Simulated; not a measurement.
# Sn2H8, a composed functional: a self-consistent calculation at fixed positions

Program: an electronic-structure code (development build), plane waves with its own PAW datasets. The cell is strained, with displaced atoms. It was generated, and needn't be a real material.

## Input

Lengths are in Å, energies in eV and positions fractional. Keys for the starting density, mixing and convergence are left out.

```yaml
crystal:
  lattice:
    - [-0.006299, 4.484222, 0.027767]
    - [4.422594, -2.248258, 0.014979]
    - [-0.205409, 2.195688, -7.390121]
  atoms:
    - { symbol: Sn, position: [0.94993, 0.762739, 0.75361] }
    - { symbol: Sn, position: [0.090476, 0.269267, 0.235092] }
    - { symbol: H, position: [0.994597, 0.446699, 0.812353] }
    - { symbol: H, position: [0.354248, 0.051616, 0.685136] }
    - { symbol: H, position: [0.99041, 0.555078, 0.196643] }
    - { symbol: H, position: [0.688475, 0.939192, 0.308028] }
    - { symbol: H, position: [0.785621, 0.667303, 0.562251] }
    - { symbol: H, position: [0.729334, 0.871524, 0.910194] }
    - { symbol: H, position: [0.254611, 0.368096, 0.421077] }
    - { symbol: H, position: [0.340594, 0.159183, 0.086078] }
kpoints:
  mp_grid: { grid: [5, 4, 3], shift: [0.0, 0.0, 0.5] }
magnetization:
  spin_polarized: false
scf:
  occupations: { method: fermi_dirac }
  lower_state_search: "off"
hamiltonian:
  pseudopotentials: { kind: paw }
  xc: { exchange: r2scan, correlation: pbe }
basis:
  ecutwfc: 500
```

## Result

- Free energy: -12201.8656 eV per cell, -1220.1866 eV per atom (its zero depends on the PAW datasets)
- Energy extrapolated to zero smearing: -12201.8656 eV per cell
- Valence electrons: 36
- k-points at the start of the run: 31
- Spin: not polarised

Electrons near each atom are the smooth valence density's integral over a sphere (radii in Å: Sn 1.40, H 0.66). The spheres may overlap, only waves up to 11 Å⁻¹ are summed, and the values aren't ionic charges.

| Atom | Electrons |
|---|---|
| Sn 1 | 12.63 |
| Sn 2 | 12.58 |
| H 3 | 0.63 |
| H 4 | 0.67 |
| H 5 | 0.64 |
| H 6 | 0.63 |
| H 7 | 0.66 |
| H 8 | 0.77 |
| H 9 | 0.68 |
| H 10 | 0.73 |

Long-wave Fourier components of the smooth valence density, as its integral over the cell times exp(-iG·r), in electrons:

| h k l | d, Å | Re | Im |
|---|---|---|---|
| 0 0 1 | 7.402 | 1.25 | -0.05 |
| 0 1 0 | 4.417 | -0.36 | 0.10 |
| 1 0 0 | 3.881 | 18.0 | -1.95 |
| 1 -1 1 | 3.869 | 18.1 | -0.14 |
| 1 -1 0 | 3.861 | 8.20 | -0.38 |
| 0 1 -1 | 3.851 | 20.0 | -3.03 |
| 1 0 1 | 3.830 | -7.09 | 0.83 |
| 0 1 1 | 3.738 | -18.7 | 1.20 |
| 0 0 2 | 3.701 | -19.4 | -1.18 |
| 1 0 -1 | 3.145 | 8.36 | -1.26 |
| 1 -1 2 | 3.115 | -5.99 | -0.06 |
| 1 -1 -1 | 3.103 | -16.2 | 1.05 |
| 1 0 2 | 3.065 | -17.3 | 1.18 |
| 0 1 -2 | 2.885 | 2.14 | -0.18 |

This state isn't known to be the ground state.
